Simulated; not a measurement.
# Cl6C2H2, a composed functional: a self-consistent calculation at fixed positions

Program: an electronic-structure code (development build), plane waves with its own PAW datasets. The cell is a known structure type with other elements put in, then strained and with its atoms displaced. It was generated, and needn't be a real material.

## Input

Lengths are in Å, energies in eV and positions fractional. Keys for the starting density, mixing and convergence are left out.

```yaml
crystal:
  lattice:
    - [3.013664, 5.198104, -0.047989]
    - [-3.039504, 5.213022, 0.038778]
    - [-0.09997, -0.006127, 7.077958]
  atoms:
    - { symbol: Cl, position: [0.688149, 0.942195, 0.995199] }
    - { symbol: Cl, position: [0.059094, 0.633706, 0.496035] }
    - { symbol: Cl, position: [0.362984, 0.692887, 0.99732] }
    - { symbol: Cl, position: [0.30304, 0.063657, 0.501416] }
    - { symbol: Cl, position: [0.939701, 0.364026, 0.017027] }
    - { symbol: Cl, position: [0.621556, 0.312399, 0.501105] }
    - { symbol: C, position: [0.653287, 0.675999, 0.090356] }
    - { symbol: C, position: [0.332986, 0.33896, 0.574184] }
    - { symbol: H, position: [0.667775, 0.669953, 0.223273] }
    - { symbol: H, position: [0.335399, 0.334195, 0.729478] }
kpoints:
  mp_grid: { grid: [4, 4, 3], shift: [0.5, 0.0, 0.5] }
magnetization:
  spin_polarized: false
scf:
  occupations: { method: fermi_dirac }
  lower_state_search: "off"
hamiltonian:
  pseudopotentials: { kind: paw }
  xc: { exchange: r2scan, correlation: pbesol }
basis:
  ecutwfc: 500
```

## Result

- Free energy: -7058.4311 eV per cell, -705.8431 eV per atom (its zero depends on the PAW datasets)
- Energy extrapolated to zero smearing: -7058.4311 eV per cell
- Valence electrons: 52
- k-points at the start of the run: 24
- Spin: not polarised

Electrons near each atom are the smooth valence density's integral over a sphere (radii in Å: Cl 1.28, C 1.06, H 0.66). The spheres may overlap, only waves up to 11 Å⁻¹ are summed, and the values aren't ionic charges.

| Atom | Electrons |
|---|---|
| Cl 1 | 6.28 |
| Cl 2 | 6.33 |
| Cl 3 | 6.30 |
| Cl 4 | 6.29 |
| Cl 5 | 6.23 |
| Cl 6 | 6.38 |
| C 7 | 4.16 |
| C 8 | 4.19 |
| H 9 | 1.10 |
| H 10 | 0.87 |

Long-wave Fourier components of the smooth valence density, as its integral over the cell times exp(-iG·r), in electrons:

| h k l | d, Å | Re | Im |
|---|---|---|---|
| 0 0 1 | 7.076 | -0.17 | -0.73 |
| 0 1 0 | 5.243 | -5.01 | -0.05 |
| 1 0 0 | 5.220 | -5.37 | -0.58 |
| 1 1 0 | 5.205 | -4.85 | 0.21 |
| 0 1 1 | 4.261 | 3.81 | 10.5 |
| 1 0 -1 | 4.253 | -3.70 | 10.6 |
| 1 1 -1 | 4.197 | 4.27 | -10.4 |
| 1 1 1 | 4.189 | -3.87 | -9.74 |
| 0 1 -1 | 4.166 | -2.73 | 9.22 |
| 1 0 1 | 4.151 | 3.58 | 9.35 |
| 0 0 2 | 3.538 | 26.0 | -5.42 |
| 1 -1 0 | 3.026 | -3.54 | 0.21 |
| 1 2 0 | 3.017 | -4.06 | -0.29 |
| 2 1 0 | 3.004 | -3.73 | -0.49 |

This state isn't known to be the ground state.
